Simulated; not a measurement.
# Si6Ag6Sr3, a composed functional: a self-consistent calculation at fixed positions

Program: an electronic-structure code (development build), plane waves with its own PAW datasets. The cell is a slab in vacuum. It was generated, and needn't be a real material.

## Input

Lengths are in Å, energies in eV and positions fractional. Keys for the starting density, mixing and convergence are left out.

```yaml
crystal:
  lattice:
    - [6.092719, 0.0, 0.0]
    - [1.587051, -4.210847, 0.0]
    - [0.0, 0.0, 28.21360293]
  atoms:
    - { symbol: Si, position: [0.394207, 0.361778, 0.36314682] }
    - { symbol: Si, position: [0.714371, 0.187047, 0.49881471] }
    - { symbol: Si, position: [0.003794, 0.065919, 0.64226589] }
    - { symbol: Si, position: [0.995613, 0.534558, 0.38448777] }
    - { symbol: Si, position: [0.327419, 0.466271, 0.53422022] }
    - { symbol: Si, position: [0.614696, 0.291624, 0.67771094] }
    - { symbol: Ag, position: [0.810007, 0.153263, 0.41204959] }
    - { symbol: Ag, position: [0.046389, 0.024236, 0.55286128] }
    - { symbol: Ag, position: [0.332414, 0.974989, 0.69872689] }
    - { symbol: Ag, position: [0.620794, 0.76208, 0.33828129] }
    - { symbol: Ag, position: [0.94556, 0.586364, 0.49070715] }
    - { symbol: Ag, position: [0.26264, 0.473255, 0.6245013] }
    - { symbol: Sr, position: [0.031636, 0.957475, 0.30127311] }
    - { symbol: Sr, position: [0.368551, 0.849263, 0.44329058] }
    - { symbol: Sr, position: [0.620665, 0.711844, 0.58950348] }
kpoints:
  mp_grid: { grid: [3, 4, 1], shift: [0.5, 0.0, 0.0] }
magnetization:
  spin_polarized: false
scf:
  occupations: { method: fermi_dirac, width: 0.0129 }
  lower_state_search: "off"
hamiltonian:
  pseudopotentials: { kind: paw }
  xc: { exchange: { rpbe: 0.67, rpw86: 0.33 }, correlation: pbe }
efield:
  axis: 3
  dipole_correction: true
basis:
  ecutwfc: 420
```

## Result

- Free energy: -60200.3567 eV per cell, -4013.3571 eV per atom (its zero depends on the PAW datasets)
- Energy extrapolated to zero smearing: -60200.3536 eV per cell
- Valence electrons: 168
- k-points at the start of the run: 7
- Spin: not polarised

Electrons near each atom are the smooth valence density's integral over a sphere (radii in Å: Si 1.40, Ag 1.40, Sr 1.40). The spheres may overlap, only waves up to 11 Å⁻¹ are summed, and the values aren't ionic charges.

| Atom | Electrons |
|---|---|
| Si 1 | 3.25 |
| Si 2 | 3.44 |
| Si 3 | 3.28 |
| Si 4 | 3.38 |
| Si 5 | 3.37 |
| Si 6 | 3.11 |
| Ag 7 | 18.20 |
| Ag 8 | 18.24 |
| Ag 9 | 17.98 |
| Ag 10 | 18.12 |
| Ag 11 | 18.17 |
| Ag 12 | 18.19 |
| Sr 13 | 8.00 |
| Sr 14 | 8.06 |
| Sr 15 | 8.10 |

Long-wave Fourier components of the smooth valence density, as its integral over the cell times exp(-iG·r), in electrons:

| h k l | d, Å | Re | Im |
|---|---|---|---|
| 0 0 1 | 28.214 | -120 | 4.62 |
| 0 0 2 | 14.107 | 26.2 | -3.04 |
| 0 0 3 | 9.405 | 29.1 | -0.89 |
| 0 0 4 | 7.053 | -18.8 | -0.73 |
| 1 0 0 | 5.701 | 12.1 | -4.64 |
| 0 0 5 | 5.643 | -10.7 | 6.22 |
| 1 0 1 | 5.588 | 18.3 | -8.14 |
| 1 0 -1 | 5.588 | -55.3 | 2.84 |
| 1 0 2 | 5.286 | -11.2 | 12.6 |
| 1 0 -2 | 5.286 | 71.6 | 14.7 |
| 1 0 3 | 4.875 | -16.1 | -0.08 |
| 1 0 -3 | 4.875 | -49.3 | -23.3 |
| 0 0 6 | 4.702 | 12.9 | -5.51 |
| 1 0 4 | 4.434 | 28.8 | -11.8 |

This state isn't known to be the ground state.
